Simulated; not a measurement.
# Si4Rh4, r2SCAN: a self-consistent calculation at fixed positions

Program: an electronic-structure code (development build), plane waves with its own PAW datasets. The cell is a known structure type with other elements put in, then strained and with its atoms displaced. It was generated, and needn't be a real material.

## Input

Lengths are in Å, energies in eV and positions fractional. Keys for the starting density, mixing and convergence are left out.

```yaml
crystal:
  lattice:
    - [5.691979, 0.115705, -0.022119]
    - [0.109075, 5.419712, 0.014798]
    - [-0.013411, 0.009518, 3.462794]
  atoms:
    - { symbol: Si, position: [0.546589, 0.177253, 0.191905] }
    - { symbol: Si, position: [0.428502, 0.853415, 0.7398] }
    - { symbol: Si, position: [0.103448, 0.317217, 0.740317] }
    - { symbol: Si, position: [0.928067, 0.700468, 0.24733] }
    - { symbol: Rh, position: [0.173761, 0.000422, 0.262629] }
    - { symbol: Rh, position: [0.804843, 0.016555, 0.765447] }
    - { symbol: Rh, position: [0.688895, 0.523307, 0.746007] }
    - { symbol: Rh, position: [0.332604, 0.511068, 0.258313] }
kpoints:
  mp_grid: { grid: [3, 4, 5], shift: [0.5, 0.5, 0.5] }
magnetization:
  spin_polarized: false
scf:
  occupations: { method: gaussian, width: 0.0276 }
  lower_state_search: "off"
hamiltonian:
  pseudopotentials: { kind: paw }
  xc: r2scan
basis:
  ecutwfc: 500
```

## Result

- Free energy: -28222.0670 eV per cell, -3527.7584 eV per atom (its zero depends on the PAW datasets)
- Energy extrapolated to zero smearing: -28222.0659 eV per cell
- Valence electrons: 84
- k-points at the start of the run: 30
- Spin: not polarised

Electrons near each atom are the smooth valence density's integral over a sphere (radii in Å: Si 1.40, Rh 1.40). The spheres may overlap, only waves up to 11 Å⁻¹ are summed, and the values aren't ionic charges.

| Atom | Electrons |
|---|---|
| Si 1 | 4.23 |
| Si 2 | 4.12 |
| Si 3 | 3.79 |
| Si 4 | 4.00 |
| Rh 5 | 17.02 |
| Rh 6 | 16.85 |
| Rh 7 | 16.72 |
| Rh 8 | 16.87 |

Long-wave Fourier components of the smooth valence density, as the integral over the cell of the density times exp(-iG·r), in electrons:

| h k l | d, Å | Re | Im |
|---|---|---|---|
| 1 0 0 | 5.688 | -1.53 | 0.82 |
| 0 1 0 | 5.416 | 0.98 | 1.45 |
| 1 1 0 | 4.004 | 18.1 | -1.17 |
| 1 -1 0 | 3.846 | 18.7 | 1.04 |
| 0 0 1 | 3.463 | -0.32 | 0.05 |
| 1 0 -1 | 2.968 | 36.7 | 2.35 |
| 1 0 1 | 2.947 | -36.5 | 2.03 |
| 0 1 1 | 2.925 | 1.54 | -0.38 |
| 0 1 -1 | 2.910 | 0.74 | -0.58 |
| 2 0 0 | 2.844 | -24.3 | -0.11 |
| 0 2 0 | 2.708 | 36.7 | -5.95 |
| 1 1 -1 | 2.621 | -2.51 | 5.10 |
| 1 1 1 | 2.618 | 1.96 | -1.77 |
| 1 -1 -1 | 2.585 | 2.19 | 2.65 |

This state isn't known to be the ground state.
